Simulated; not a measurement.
# Ni2TaGe2, PBE: a self-consistent calculation at fixed positions

Program: an electronic-structure code (development build), plane waves with its own PAW datasets. The cell is a known structure type with other elements put in, then strained and with its atoms displaced. It was generated, and needn't be a real material.

## Input

Lengths are in Å, energies in eV and positions fractional. Keys for the starting density, mixing and convergence are left out.

```yaml
crystal:
  lattice:
    - [-0.007203, 3.64725, 0.03309]
    - [3.565123, -0.007203, 0.041218]
    - [1.729512, 1.780327, -4.351428]
  atoms:
    - { symbol: Ni, position: [0.740848, 0.241904, 0.505677] }
    - { symbol: Ni, position: [0.25116, 0.755783, 0.506762] }
    - { symbol: Ta, position: [0.991381, 0.991335, 0.000566] }
    - { symbol: Ge, position: [0.383139, 0.376625, 0.247571] }
    - { symbol: Ge, position: [0.630357, 0.624578, 0.753105] }
kpoints:
  mp_grid: { grid: [5, 5, 4], shift: [0.0, 0.5, 0.0] }
magnetization:
  spin_polarized: false
scf:
  occupations: { method: fermi_dirac }
  lower_state_search: "off"
hamiltonian:
  pseudopotentials: { kind: paw }
  xc: pbe
basis:
  ecutwfc: 420
```

## Result

- Free energy: -30199.5748 eV per cell, -6039.9150 eV per atom (its zero depends on the PAW datasets)
- Energy extrapolated to zero smearing: -30199.5433 eV per cell
- Valence electrons: 77
- k-points at the start of the run: 51
- Spin: not polarised

Electrons near each atom are the smooth valence density's integral over a sphere (radii in Å: Ni 1.38, Ta 1.40, Ge 1.40). The spheres may overlap, only waves up to 11 Å⁻¹ are summed, and the values aren't ionic charges.

| Atom | Electrons |
|---|---|
| Ni 1 | 19.11 |
| Ni 2 | 19.09 |
| Ta 3 | 11.24 |
| Ge 4 | 14.52 |
| Ge 5 | 14.66 |

Long-wave Fourier components of the smooth valence density, as its integral over the cell times exp(-iG·r), in electrons:

| h k l | d, Å | Re | Im |
|---|---|---|---|
| 0 0 1 | 4.387 | -21.8 | 1.20 |
| 1 0 0 | 3.389 | -8.22 | 1.02 |
| 1 0 1 | 3.346 | -6.24 | 1.03 |
| 0 1 0 | 3.329 | -6.00 | 0.47 |
| 0 1 1 | 3.276 | -8.67 | 0.51 |
| 1 -1 0 | 2.554 | -2.23 | -1.14 |
| 1 1 1 | 2.544 | -2.22 | -0.12 |
| 1 0 -1 | 2.302 | 16.4 | -0.15 |
| 0 1 -1 | 2.287 | 14.7 | 0.19 |
| 1 0 2 | 2.262 | 14.5 | -0.26 |
| 0 1 2 | 2.236 | 16.3 | 0.03 |
| 1 1 0 | 2.229 | 27.2 | 1.19 |
| 1 -1 1 | 2.211 | 27.1 | -0.50 |
| 1 -1 -1 | 2.204 | 27.0 | 1.30 |

This state isn't known to be the ground state.
